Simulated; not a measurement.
# IrLa2In8, LDA: a self-consistent calculation at fixed positions

Program: an electronic-structure code (development build), plane waves with its own PAW datasets. The cell is strained, with displaced atoms. It was generated, and needn't be a real material.

## Input

Lengths are in Å, energies in eV and positions fractional. Keys for the starting density, mixing and convergence are left out.

```yaml
crystal:
  lattice:
    - [4.769449, 0.046649, 0.018284]
    - [0.046649, 4.750926, -0.061431]
    - [0.047835, -0.160718, 12.376526]
  atoms:
    - { symbol: Ir, position: [0.052208, 0.03668, 0.496254] }
    - { symbol: La, position: [0.037104, 0.016872, 0.809628] }
    - { symbol: La, position: [0.988436, 0.022049, 0.203441] }
    - { symbol: In, position: [0.488819, 0.980521, 0.034027] }
    - { symbol: In, position: [0.048355, 0.452197, 0.000947] }
    - { symbol: In, position: [0.017677, 0.457683, 0.618019] }
    - { symbol: In, position: [0.561769, 0.958104, 0.635806] }
    - { symbol: In, position: [0.001019, 0.519292, 0.403558] }
    - { symbol: In, position: [0.510952, 0.001247, 0.36849] }
    - { symbol: In, position: [0.4825, 0.523034, 0.796067] }
    - { symbol: In, position: [0.510361, 0.492966, 0.186043] }
kpoints:
  mp_grid: { grid: [4, 4, 2], shift: [0.0, 0.0, 0.0] }
magnetization:
  spin_polarized: false
scf:
  occupations: { method: fermi_dirac }
hamiltonian:
  pseudopotentials: { kind: paw }
  xc: lda
basis:
  ecutwfc: 420
```

## Result

- Free energy: -67476.4551 eV per cell, -6134.2232 eV per atom (its zero depends on the PAW datasets)
- Energy extrapolated to zero smearing: -67476.3710 eV per cell
- Valence electrons: 143
- k-points at the start of the run: 20
- Spin: not polarised

Electrons near each atom are the smooth valence density's integral over a sphere (radii in Å: Ir 1.40, La 1.40, In 1.40). The spheres may overlap, only waves up to 11 Å⁻¹ are summed, and the values aren't ionic charges.

| Atom | Electrons |
|---|---|
| Ir 1 | 16.02 |
| La 2 | 8.27 |
| La 3 | 8.30 |
| In 4 | 11.51 |
| In 5 | 11.48 |
| In 6 | 11.68 |
| In 7 | 11.50 |
| In 8 | 11.63 |
| In 9 | 11.54 |
| In 10 | 11.51 |
| In 11 | 11.53 |

Long-wave Fourier components of the smooth valence density, as its integral over the cell times exp(-iG·r), in electrons:

| h k l | d, Å | Re | Im |
|---|---|---|---|
| 0 0 1 | 12.373 | -12.7 | -1.38 |
| 0 0 2 | 6.187 | 8.47 | -5.53 |
| 1 0 0 | 4.769 | 6.85 | -6.40 |
| 0 1 0 | 4.749 | 7.53 | -4.53 |
| 0 1 -1 | 4.473 | -11.7 | 4.05 |
| 1 0 1 | 4.462 | -16.2 | 0.57 |
| 1 0 -1 | 4.438 | -19.5 | -4.26 |
| 0 1 1 | 4.396 | -14.4 | -3.39 |
| 0 0 3 | 4.124 | 1.43 | -10.5 |
| 0 1 -2 | 3.815 | 12.0 | -4.26 |
| 1 0 2 | 3.792 | 26.6 | -1.62 |
| 1 0 -2 | 3.762 | 19.0 | -11.9 |
| 0 1 2 | 3.721 | 9.11 | -4.41 |
| 1 1 0 | 3.399 | -14.3 | -8.42 |

This state isn't known to be the ground state.
